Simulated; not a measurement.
# As8Pr4Ag4, PBE: a self-consistent calculation at fixed positions

Program: an electronic-structure code (development build), plane waves with its own PAW datasets. The cell is a slab in vacuum. It was generated, and needn't be a real material.

## Input

Lengths are in Å, energies in eV and positions fractional. Keys for the starting density, mixing and convergence are left out.

```yaml
crystal:
  lattice:
    - [20.611017, 0.0, 0.0]
    - [0.027681, -4.022754, 0.0]
    - [0.0, 0.0, 14.968379]
  atoms:
    - { symbol: As, position: [0.992826, 0.186912, 0.200114] }
    - { symbol: As, position: [0.503313, 0.720726, 0.076573] }
    - { symbol: As, position: [0.496661, 0.275653, 0.203076] }
    - { symbol: As, position: [0.005227, 0.745859, 0.065215] }
    - { symbol: Pr, position: [0.107513, 0.723055, 0.200392] }
    - { symbol: Pr, position: [0.391554, 0.203288, 0.070153] }
    - { symbol: Pr, position: [0.605332, 0.688592, 0.189242] }
    - { symbol: Pr, position: [0.872857, 0.253166, 0.075017] }
    - { symbol: Ag, position: [0.245805, 0.188791, 0.172352] }
    - { symbol: Ag, position: [0.262473, 0.758455, 0.066651] }
    - { symbol: Ag, position: [0.75069, 0.256671, 0.1876] }
    - { symbol: Ag, position: [0.754038, 0.733335, 0.074679] }
    - { symbol: As, position: [0.341209, 0.733948, 0.196507] }
    - { symbol: As, position: [0.168802, 0.223535, 0.077783] }
    - { symbol: As, position: [0.843176, 0.803764, 0.210006] }
    - { symbol: As, position: [0.658276, 0.27972, 0.080388] }
kpoints:
  mp_grid: { grid: [1, 5, 1], shift: [0.5, 0.0, 0.0] }
magnetization:
  spin_polarized: false
scf:
  occupations: { method: fermi_dirac }
  lower_state_search: "off"
hamiltonian:
  pseudopotentials: { kind: paw }
  xc: pbe
basis:
  ecutwfc: 420
```

## Result

- Free energy: -96946.6170 eV per cell, -6059.1636 eV per atom (its zero depends on the PAW datasets)
- Energy extrapolated to zero smearing: -96945.6841 eV per cell
- Valence electrons: 248
- k-points at the start of the run: 3
- Spin: not polarised

Electrons near each atom are the smooth valence density's integral over a sphere (radii in Å: As 1.40, Pr 1.40, Ag 1.40). The spheres may overlap, only waves up to 11 Å⁻¹ are summed, and the values aren't ionic charges.

| Atom | Electrons |
|---|---|
| As 1 | 13.84 |
| As 2 | 14.02 |
| As 3 | 13.96 |
| As 4 | 13.79 |
| Pr 5 | 10.43 |
| Pr 6 | 10.46 |
| Pr 7 | 10.62 |
| Pr 8 | 10.44 |
| Ag 9 | 18.52 |
| Ag 10 | 18.25 |
| Ag 11 | 18.23 |
| Ag 12 | 18.15 |
| As 13 | 14.00 |
| As 14 | 14.36 |
| As 15 | 13.97 |
| As 16 | 14.17 |

Long-wave Fourier components of the smooth valence density, as its integral over the cell times exp(-iG·r), in electrons:

| h k l | d, Å | Re | Im |
|---|---|---|---|
| 1 0 0 | 20.610 | -2.24 | 0.61 |
| 0 0 1 | 14.968 | 150 | -167 |
| 1 0 1 | 12.111 | -0.41 | -1.14 |
| 1 0 -1 | 12.111 | -5.30 | -3.43 |
| 2 0 0 | 10.305 | -32.6 | 4.69 |
| 2 0 1 | 8.488 | -20.2 | 19.7 |
| 2 0 -1 | 8.488 | -29.1 | -20.0 |
| 0 0 2 | 7.484 | -16.9 | -163 |
| 1 0 2 | 7.035 | -2.88 | -0.82 |
| 1 0 -2 | 7.035 | -0.70 | -9.19 |
| 3 0 0 | 6.870 | -2.46 | 1.19 |
| 3 0 1 | 6.244 | 0.98 | 5.66 |
| 3 0 -1 | 6.244 | 0.77 | -1.29 |
| 2 0 2 | 6.056 | -6.41 | 22.1 |

This state isn't known to be the ground state.
